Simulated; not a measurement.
# Te2F2I2, PBE: a self-consistent calculation at fixed positions

Program: an electronic-structure code (development build), plane waves with its own PAW datasets. The cell is a known structure type with other elements put in, then strained and with its atoms displaced. It was generated, and needn't be a real material.

## Input

Lengths are in Å, energies in eV and positions fractional. Keys for the starting density, mixing and convergence are left out.

```yaml
crystal:
  lattice:
    - [0.00912, 4.01236, -0.025944]
    - [3.681007, -1.997719, 0.135963]
    - [0.19964, 0.071056, -10.802843]
  atoms:
    - { symbol: Te, position: [0.151445, 0.310931, 0.866926] }
    - { symbol: Te, position: [0.839668, 0.673499, 0.132334] }
    - { symbol: F, position: [0.423135, 0.844403, 0.961328] }
    - { symbol: F, position: [0.586158, 0.163666, 0.029859] }
    - { symbol: I, position: [0.147278, 0.34116, 0.325514] }
    - { symbol: I, position: [0.82509, 0.673471, 0.672633] }
kpoints:
  mp_grid: { grid: [5, 5, 2], shift: [0.0, 0.5, 0.0] }
magnetization:
  spin_polarized: false
scf:
  occupations: { method: fermi_dirac }
  lower_state_search: "off"
hamiltonian:
  pseudopotentials: { kind: paw }
  xc: pbe
basis:
  ecutwfc: 420
```

## Result

- Free energy: -30593.3755 eV per cell, -5098.8959 eV per atom (its zero depends on the PAW datasets)
- Energy extrapolated to zero smearing: -30593.2803 eV per cell
- Valence electrons: 80
- k-points at the start of the run: 26
- Spin: not polarised

Electrons near each atom are the smooth valence density's integral over a sphere (radii in Å: Te 1.40, F 0.96, I 1.40). The spheres may overlap, only waves up to 11 Å⁻¹ are summed, and the values aren't ionic charges.

| Atom | Electrons |
|---|---|
| Te 1 | 13.89 |
| Te 2 | 13.91 |
| F 3 | 6.90 |
| F 4 | 6.91 |
| I 5 | 15.00 |
| I 6 | 15.00 |

Long-wave Fourier components of the smooth valence density, as its integral over the cell times exp(-iG·r), in electrons:

| h k l | d, Å | Re | Im |
|---|---|---|---|
| 0 0 1 | 10.803 | 18.8 | 0.33 |
| 0 0 2 | 5.401 | -7.12 | 0.44 |
| 0 1 0 | 3.687 | -14.6 | -0.04 |
| 0 0 3 | 3.601 | 15.0 | 1.03 |
| 1 0 0 | 3.531 | 13.8 | 1.67 |
| 1 -1 0 | 3.518 | 11.4 | 1.23 |
| 0 1 -1 | 3.506 | 10.7 | -2.53 |
| 0 1 1 | 3.474 | 0.04 | 0.91 |
| 1 -1 1 | 3.363 | -4.06 | 1.53 |
| 1 0 1 | 3.361 | -10.2 | -1.43 |
| 1 0 -1 | 3.352 | -4.40 | 1.34 |
| 1 -1 -1 | 3.326 | -10.4 | -2.97 |
| 0 1 -2 | 3.067 | -15.9 | -0.95 |
| 0 1 2 | 3.024 | 39.4 | 0.30 |

This state isn't known to be the ground state.
